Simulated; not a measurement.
# O6Cu3LuBa2, PBEsol with spin-orbit coupling: a self-consistent calculation at fixed positions

Program: an electronic-structure code (development build), plane waves with its own PAW datasets. The cell matches entry 1534028 of the Crystallography Open Database, at 1.009 times its volume per atom.

## Input

Lengths are in Å, energies in eV and positions fractional. Keys for the starting density, mixing and convergence are left out.

```yaml
crystal:
  lattice:
    - [3.851829, 0.0, 0.0]
    - [0.0, 3.851829, 0.0]
    - [0.0, 0.0, 11.877784]
  atoms:
    - { symbol: O, position: [0.0, 0.0, 0.1521] }
    - { symbol: O, position: [0.0, 0.0, 0.8479] }
    - { symbol: Cu, position: [0.0, 0.0, 0.3636] }
    - { symbol: Cu, position: [0.0, 0.0, 0.6364] }
    - { symbol: Lu, position: [0.5, 0.5, 0.5] }
    - { symbol: Ba, position: [0.5, 0.5, 0.1957] }
    - { symbol: Ba, position: [0.5, 0.5, 0.8043] }
    - { symbol: Cu, position: [0.0, 0.0, 0.0] }
    - { symbol: O, position: [0.0, 0.5, 0.3816] }
    - { symbol: O, position: [0.5, 0.0, 0.3816] }
    - { symbol: O, position: [0.0, 0.5, 0.6184] }
    - { symbol: O, position: [0.5, 0.0, 0.6184] }
kpoints:
  mp_grid: { grid: [5, 5, 2], shift: [0.0, 0.0, 0.5] }
magnetization:
  noncollinear: true
  spin_orbit: true
scf:
  occupations: { method: cold, width: 0.0941 }
hamiltonian:
  pseudopotentials: { kind: paw_fr }
  xc: pbesol
basis:
  ecutwfc: 420
```

## Result

- Free energy: -49503.1128 eV per cell, -4125.2594 eV per atom (its zero depends on the PAW datasets)
- Energy extrapolated to zero smearing: -49503.1149 eV per cell
- Valence electrons: 138
- k-points at the start of the run: 6
- Spin: spinor wavefunctions, with every site's spin moment under 0.01 μB

Electrons near each atom are the smooth valence density's integral over a sphere (radii in Å: O 0.95, Cu 1.40, Lu 1.40, Ba 1.40). The spheres may overlap, only waves up to 11 Å⁻¹ are summed, and the values aren't ionic charges.

| Atom | Electrons |
|---|---|
| O 1 | 5.61 |
| O 2 | 5.61 |
| Cu 3 | 19.20 |
| Cu 4 | 19.20 |
| Lu 5 | 22.95 |
| Ba 6 | 7.38 |
| Ba 7 | 7.38 |
| Cu 8 | 19.15 |
| O 9 | 5.66 |
| O 10 | 5.66 |
| O 11 | 5.66 |
| O 12 | 5.66 |

Long-wave Fourier components of the smooth valence density, as its integral over the cell times exp(-iG·r), in electrons:

| h k l | d, Å | Re | Im |
|---|---|---|---|
| 0 0 1 | 11.878 | -34.3 | 0.00 |
| 0 0 2 | 5.939 | 21.4 | 0.00 |
| 0 0 3 | 3.959 | 17.1 | 0.00 |
| 0 1 0 | 3.852 | 28.6 | 0.00 |
| 1 0 0 | 3.852 | 28.6 | 0.00 |
| 0 1 1 | 3.664 | 17.0 | 0.00 |
| 0 1 -1 | 3.664 | 17.0 | 0.00 |
| 1 0 1 | 3.664 | 17.0 | 0.00 |
| 1 0 -1 | 3.664 | 17.0 | 0.00 |
| 0 1 2 | 3.232 | -4.23 | 0.00 |
| 0 1 -2 | 3.232 | -4.23 | 0.00 |
| 1 0 2 | 3.232 | -4.23 | 0.00 |
| 1 0 -2 | 3.232 | -4.23 | 0.00 |
| 0 0 4 | 2.969 | -19.2 | 0.00 |

This state isn't known to be the ground state.
